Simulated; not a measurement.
# Ni3Ta3P3, PBE: a self-consistent calculation at fixed positions

Program: an electronic-structure code (development build), plane waves with its own PAW datasets. The cell is a known structure type with other elements put in, then strained and with its atoms displaced. It was generated, and needn't be a real material.

## Input

Lengths are in Å, energies in eV and positions fractional. Keys for the starting density, mixing and convergence are left out.

```yaml
crystal:
  lattice:
    - [2.924524, 4.941682, 0.01254]
    - [-2.866558, 4.908215, 0.030447]
    - [-0.011317, 0.015685, 3.643501]
  atoms:
    - { symbol: Ni, position: [0.250112, 0.746875, 0.001424] }
    - { symbol: Ni, position: [0.755677, 0.007457, 0.008113] }
    - { symbol: Ni, position: [0.979641, 0.247453, 0.014833] }
    - { symbol: Ta, position: [0.594949, 0.397068, 0.511529] }
    - { symbol: Ta, position: [0.426567, 0.007996, 0.494856] }
    - { symbol: Ta, position: [0.981336, 0.601789, 0.493521] }
    - { symbol: P, position: [0.341246, 0.336096, 0.010911] }
    - { symbol: P, position: [0.664674, 0.670747, 0.995516] }
    - { symbol: P, position: [0.003541, 0.996986, 0.4913] }
kpoints:
  mp_grid: { grid: [4, 4, 5], shift: [0.5, 0.0, 0.0] }
magnetization:
  spin_polarized: false
scf:
  occupations: { method: fermi_dirac }
  lower_state_search: "off"
hamiltonian:
  pseudopotentials: { kind: paw }
  xc: pbe
basis:
  ecutwfc: 420
```

## Result

- Free energy: -49587.2166 eV per cell, -5509.6907 eV per atom (its zero depends on the PAW datasets)
- Energy extrapolated to zero smearing: -49587.1408 eV per cell
- Valence electrons: 108
- k-points at the start of the run: 40
- Spin: not polarised

Electrons near each atom are the smooth valence density's integral over a sphere (radii in Å: Ni 1.38, Ta 1.40, P 1.39). The spheres may overlap, only waves up to 11 Å⁻¹ are summed, and the values aren't ionic charges.

| Atom | Electrons |
|---|---|
| Ni 1 | 18.68 |
| Ni 2 | 18.87 |
| Ni 3 | 18.67 |
| Ta 4 | 11.89 |
| Ta 5 | 11.77 |
| Ta 6 | 11.78 |
| P 7 | 5.77 |
| P 8 | 5.79 |
| P 9 | 5.84 |

Long-wave Fourier components of the smooth valence density, as its integral over the cell times exp(-iG·r), in electrons:

| h k l | d, Å | Re | Im |
|---|---|---|---|
| 1 0 0 | 5.018 | 9.10 | 4.42 |
| 0 1 0 | 4.966 | 10.1 | -1.19 |
| 1 1 0 | 4.925 | 12.1 | 2.04 |
| 0 0 1 | 3.643 | 22.4 | -2.53 |
| 0 1 1 | 2.951 | 12.9 | -1.36 |
| 1 0 -1 | 2.950 | 14.7 | 2.04 |
| 1 0 1 | 2.947 | 15.2 | -1.57 |
| 1 1 1 | 2.941 | 17.9 | -0.05 |
| 0 1 -1 | 2.924 | 14.7 | 0.93 |
| 1 1 -1 | 2.917 | 18.6 | -0.99 |
| 1 -1 0 | 2.895 | -18.2 | 13.4 |
| 2 1 0 | 2.870 | -11.6 | -14.4 |
| 1 2 0 | 2.842 | -15.3 | 12.3 |
| 2 0 0 | 2.509 | -2.57 | 4.61 |

This state isn't known to be the ground state.
